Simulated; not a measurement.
# K2Cu2Rh2S6, r2SCAN: a self-consistent calculation at fixed positions

Program: an electronic-structure code (development build), plane waves with its own PAW datasets. The cell is a known structure type with other elements put in, at an estimated volume. It was generated, and needn't be a real material.

## Input

Lengths are in Å, energies in eV and positions fractional. Keys for the starting density, mixing and convergence are left out.

```yaml
crystal:
  lattice:
    - [3.846906, 0.0, 0.0]
    - [1.923453, -6.631468, 0.0]
    - [0.0, 0.0, -9.881072]
  atoms:
    - { symbol: K, position: [0.74013, 0.51974, 0.75] }
    - { symbol: K, position: [0.25987, 0.48026, 0.25] }
    - { symbol: Cu, position: [0.4537, 0.0926, 0.75] }
    - { symbol: Cu, position: [0.5463, 0.9074, 0.25] }
    - { symbol: Rh, position: [0.0, 0.0, 0.0] }
    - { symbol: Rh, position: [0.0, 0.0, 0.5] }
    - { symbol: S, position: [0.06374, 0.87252, 0.75] }
    - { symbol: S, position: [0.93626, 0.12748, 0.25] }
    - { symbol: S, position: [0.37303, 0.25394, 0.96115] }
    - { symbol: S, position: [0.62697, 0.74606, 0.46115] }
    - { symbol: S, position: [0.62697, 0.74606, 0.03885] }
    - { symbol: S, position: [0.37303, 0.25394, 0.53885] }
kpoints:
  mp_grid: { grid: [5, 3, 2], shift: [0.5, 0.0, 0.5] }
magnetization:
  spin_polarized: false
scf:
  occupations: { method: fermi_dirac }
  lower_state_search: "off"
hamiltonian:
  pseudopotentials: { kind: paw }
  xc: r2scan
basis:
  ecutwfc: 500
```

## Result

- Free energy: -34619.3122 eV per cell, -2884.9427 eV per atom (its zero depends on the PAW datasets)
- Energy extrapolated to zero smearing: -34619.1400 eV per cell
- Valence electrons: 126
- k-points at the start of the run: 8
- Spin: not polarised

Electrons near each atom are the smooth valence density's integral over a sphere (radii in Å: K 1.40, Cu 1.40, Rh 1.40, S 1.32). The spheres may overlap, only waves up to 11 Å⁻¹ are summed, and the values aren't ionic charges.

| Atom | Electrons |
|---|---|
| K 1 | 7.86 |
| K 2 | 7.86 |
| Cu 3 | 18.54 |
| Cu 4 | 18.54 |
| Rh 5 | 15.94 |
| Rh 6 | 15.94 |
| S 7 | 5.28 |
| S 8 | 5.28 |
| S 9 | 5.22 |
| S 10 | 5.22 |
| S 11 | 5.22 |
| S 12 | 5.22 |

Long-wave Fourier components of the smooth valence density, as its integral over the cell times exp(-iG·r), in electrons:

| h k l | d, Å | Re | Im |
|---|---|---|---|
| 0 1 0 | 6.631 | 51.5 | 0.00 |
| 0 1 1 | 5.506 | 15.0 | 0.00 |
| 0 1 -1 | 5.506 | -15.0 | 0.00 |
| 0 0 2 | 4.941 | -12.8 | 0.00 |
| 0 1 2 | 3.962 | 5.39 | 0.00 |
| 0 1 -2 | 3.962 | 5.39 | 0.00 |
| 1 0 0 | 3.695 | -9.68 | 0.00 |
| 1 1 0 | 3.695 | -9.68 | 0.00 |
| 1 0 1 | 3.461 | 2.31 | 0.00 |
| 1 0 -1 | 3.461 | -2.31 | 0.00 |
| 1 1 1 | 3.461 | -2.31 | 0.00 |
| 1 1 -1 | 3.461 | 2.31 | 0.00 |
| 0 2 0 | 3.316 | 33.0 | 0.00 |
| 0 2 1 | 3.143 | 24.1 | 0.00 |

This state isn't known to be the ground state.
